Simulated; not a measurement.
# K2Au2O4, PBE: a self-consistent calculation at fixed positions

Program: an electronic-structure code (development build), plane waves with its own PAW datasets. The cell is a known structure type with other elements put in, then strained and with its atoms displaced. It was generated, and needn't be a real material.

## Input

Lengths are in Å, energies in eV and positions fractional. Keys for the starting density, mixing and convergence are left out.

```yaml
crystal:
  lattice:
    - [4.129551, -0.057294, 0.051064]
    - [2.148409, -6.198704, 0.137771]
    - [-0.07452, 0.112209, -6.295855]
  atoms:
    - { symbol: K, position: [0.282402, 0.332925, 0.738696] }
    - { symbol: K, position: [0.734238, 0.628217, 0.2859] }
    - { symbol: Au, position: [0.98049, 0.004771, 0.758756] }
    - { symbol: Au, position: [0.978154, 0.936876, 0.262442] }
    - { symbol: O, position: [0.118728, 0.757852, 0.98234] }
    - { symbol: O, position: [0.89559, 0.272133, 0.539777] }
    - { symbol: O, position: [0.896652, 0.194583, 0.022882] }
    - { symbol: O, position: [0.102112, 0.774135, 0.532356] }
kpoints:
  mp_grid: { grid: [5, 3, 3], shift: [0.5, 0.5, 0.0] }
magnetization:
  spin_polarized: false
scf:
  occupations: { method: fermi_dirac, width: 0.0328 }
  lower_state_search: "off"
hamiltonian:
  pseudopotentials: { kind: paw }
  xc: pbe
basis:
  ecutwfc: 420
```

## Result

- Free energy: -31636.6474 eV per cell, -3954.5809 eV per atom (its zero depends on the PAW datasets)
- Energy extrapolated to zero smearing: -31636.6456 eV per cell
- Valence electrons: 80
- k-points at the start of the run: 23
- Spin: not polarised

Electrons near each atom are the smooth valence density's integral over a sphere (radii in Å: K 1.40, Au 1.40, O 0.95). The spheres may overlap, only waves up to 11 Å⁻¹ are summed, and the values aren't ionic charges.

| Atom | Electrons |
|---|---|
| K 1 | 8.05 |
| K 2 | 7.97 |
| Au 3 | 18.07 |
| Au 4 | 17.88 |
| O 5 | 5.50 |
| O 6 | 5.47 |
| O 7 | 5.51 |
| O 8 | 5.63 |

Long-wave Fourier components of the smooth valence density, as the integral over the cell of the density times exp(-iG·r), in electrons:

| h k l | d, Å | Re | Im |
|---|---|---|---|
| 0 0 1 | 6.291 | -2.45 | 2.61 |
| 0 1 0 | 6.165 | 25.2 | 5.03 |
| 0 1 -1 | 4.484 | -12.6 | -2.86 |
| 0 1 1 | 4.327 | 18.3 | 1.17 |
| 1 1 0 | 3.946 | 31.3 | 7.71 |
| 1 0 0 | 3.883 | 41.4 | 3.40 |
| 1 1 -1 | 3.395 | 5.59 | -0.38 |
| 1 0 -1 | 3.321 | -11.9 | -2.19 |
| 1 1 1 | 3.293 | -0.35 | 3.83 |
| 1 0 1 | 3.288 | 11.1 | -0.37 |
| 0 0 2 | 3.146 | -16.8 | 0.42 |
| 0 2 0 | 3.083 | 0.44 | 7.18 |
| 1 2 0 | 2.952 | 17.2 | 12.6 |
| 1 -1 0 | 2.874 | 21.1 | -2.68 |

This state isn't known to be the ground state.
